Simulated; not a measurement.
# Co2B4W4, r2SCAN: a self-consistent calculation at fixed positions

Program: an electronic-structure code (development build), plane waves with its own PAW datasets. The cell is a known structure type with other elements put in, then strained and with its atoms displaced. It was generated, and needn't be a real material.

## Input

Lengths are in Å, energies in eV and positions fractional. Keys for the starting density, mixing and convergence are left out.

```yaml
crystal:
  lattice:
    - [5.905015, 0.012477, -0.004494]
    - [0.012477, 5.903648, 0.001292]
    - [-0.002454, 0.000706, 3.218763]
  atoms:
    - { symbol: Co, position: [0.982734, 0.971635, 0.011772] }
    - { symbol: Co, position: [0.491686, 0.49285, 0.992494] }
    - { symbol: B, position: [0.379004, 0.910087, 0.969261] }
    - { symbol: B, position: [0.077824, 0.391654, 0.977758] }
    - { symbol: B, position: [0.598564, 0.140593, 0.029223] }
    - { symbol: B, position: [0.884357, 0.628695, 0.031331] }
    - { symbol: W, position: [0.200296, 0.692858, 0.480631] }
    - { symbol: W, position: [0.330308, 0.204352, 0.46305] }
    - { symbol: W, position: [0.841955, 0.30612, 0.524442] }
    - { symbol: W, position: [0.699905, 0.817551, 0.526226] }
kpoints:
  mp_grid: { grid: [3, 3, 6], shift: [0.0, 0.0, 0.0] }
magnetization:
  spin_polarized: false
scf:
  occupations: { method: fermi_dirac }
  lower_state_search: "off"
hamiltonian:
  pseudopotentials: { kind: paw }
  xc: r2scan
basis:
  ecutwfc: 500
```

## Result

- Free energy: -52479.3463 eV per cell, -5247.9346 eV per atom (its zero depends on the PAW datasets)
- Energy extrapolated to zero smearing: -52479.2468 eV per cell
- Valence electrons: 102
- k-points at the start of the run: 28
- Spin: not polarised

Electrons near each atom are the smooth valence density's integral over a sphere (radii in Å: Co 1.39, B 1.15, W 1.40). The spheres may overlap, only waves up to 11 Å⁻¹ are summed, and the values aren't ionic charges.

| Atom | Electrons |
|---|---|
| Co 1 | 17.31 |
| Co 2 | 17.17 |
| B 3 | 3.05 |
| B 4 | 3.22 |
| B 5 | 3.15 |
| B 6 | 3.20 |
| W 7 | 12.55 |
| W 8 | 12.64 |
| W 9 | 12.66 |
| W 10 | 12.59 |

Long-wave Fourier components of the smooth valence density, as its integral over the cell times exp(-iG·r), in electrons:

| h k l | d, Å | Re | Im |
|---|---|---|---|
| 1 0 0 | 5.905 | 0.87 | 0.64 |
| 0 1 0 | 5.904 | -0.23 | 1.14 |
| 1 1 0 | 4.184 | 17.9 | 6.77 |
| 1 -1 0 | 4.166 | 19.0 | 0.30 |
| 0 0 1 | 3.219 | 0.92 | -0.70 |
| 2 0 0 | 2.953 | 7.83 | 8.67 |
| 0 2 0 | 2.952 | 3.03 | 6.87 |
| 1 0 -1 | 2.828 | 3.05 | 1.73 |
| 0 1 1 | 2.826 | -0.76 | 0.22 |
| 0 1 -1 | 2.825 | 0.46 | 3.11 |
| 1 0 1 | 2.824 | -3.88 | 0.26 |
| 2 1 0 | 2.645 | 12.9 | -2.15 |
| 1 2 0 | 2.645 | -13.5 | 5.66 |
| 2 -1 0 | 2.636 | -15.0 | 3.73 |

This state isn't known to be the ground state.
